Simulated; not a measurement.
# Ce2SO2, a composed functional: a self-consistent calculation at fixed positions

Program: an electronic-structure code (development build), plane waves with its own PAW datasets. The cell is a known structure type with other elements put in, then strained and with its atoms displaced. It was generated, and needn't be a real material.

## Input

Lengths are in Å, energies in eV and positions fractional. Keys for the starting density, mixing and convergence are left out.

```yaml
crystal:
  lattice:
    - [1.953753, 3.386567, -0.002582]
    - [-1.94988, 3.384331, -0.009582]
    - [0.012198, -0.012239, 6.790446]
  atoms:
    - { symbol: Ce, position: [0.34458, 0.329232, 0.282203] }
    - { symbol: Ce, position: [0.657001, 0.696401, 0.73727] }
    - { symbol: S, position: [0.002008, 0.990701, 0.007219] }
    - { symbol: O, position: [0.315177, 0.3528, 0.633078] }
    - { symbol: O, position: [0.677059, 0.66791, 0.36141] }
kpoints:
  mp_grid: { grid: [5, 5, 3], shift: [0.0, 0.5, 0.5] }
magnetization:
  spin_polarized: false
scf:
  occupations: { method: fermi_dirac }
  lower_state_search: "off"
hamiltonian:
  pseudopotentials: { kind: paw }
  xc:
    exchange: { pbe: { weight: 1.0, kappa: 1.246, mu: 0.2604 } }
    correlation: lda
basis:
  ecutwfc: 420
```

## Result

- Free energy: -15485.2243 eV per cell, -3097.0449 eV per atom (its zero depends on the PAW datasets)
- Energy extrapolated to zero smearing: -15485.0066 eV per cell
- Valence electrons: 42
- k-points at the start of the run: 38
- Spin: not polarised

Electrons near each atom are the smooth valence density's integral over a sphere (radii in Å: Ce 1.40, S 1.32, O 0.95). The spheres may overlap, only waves up to 11 Å⁻¹ are summed, and the values aren't ionic charges.

| Atom | Electrons |
|---|---|
| Ce 1 | 9.46 |
| Ce 2 | 9.41 |
| S 3 | 5.57 |
| O 4 | 5.76 |
| O 5 | 5.76 |

Long-wave Fourier components of the smooth valence density, as the integral over the cell of the density times exp(-iG·r), in electrons:

| h k l | d, Å | Re | Im |
|---|---|---|---|
| 0 0 1 | 6.790 | -5.02 | -0.21 |
| 0 0 2 | 3.395 | -8.76 | 0.98 |
| 1 1 0 | 3.385 | -7.87 | 0.88 |
| 1 0 0 | 3.384 | -7.06 | -0.11 |
| 0 1 0 | 3.380 | -6.62 | 0.92 |
| 1 1 -1 | 3.034 | 4.75 | -0.09 |
| 0 1 -1 | 3.032 | 9.51 | 0.32 |
| 1 0 1 | 3.030 | 4.69 | 0.68 |
| 1 0 -1 | 3.027 | 7.60 | 0.54 |
| 1 1 1 | 3.025 | 8.69 | -1.19 |
| 0 1 1 | 3.020 | 4.07 | 0.74 |
| 1 1 -2 | 2.402 | 0.12 | 0.84 |
| 0 1 -2 | 2.401 | 9.34 | -0.43 |
| 1 0 2 | 2.398 | -0.38 | -1.12 |

This state isn't known to be the ground state. Spin polarisation was switched off, and a magnetic state may lie much lower.
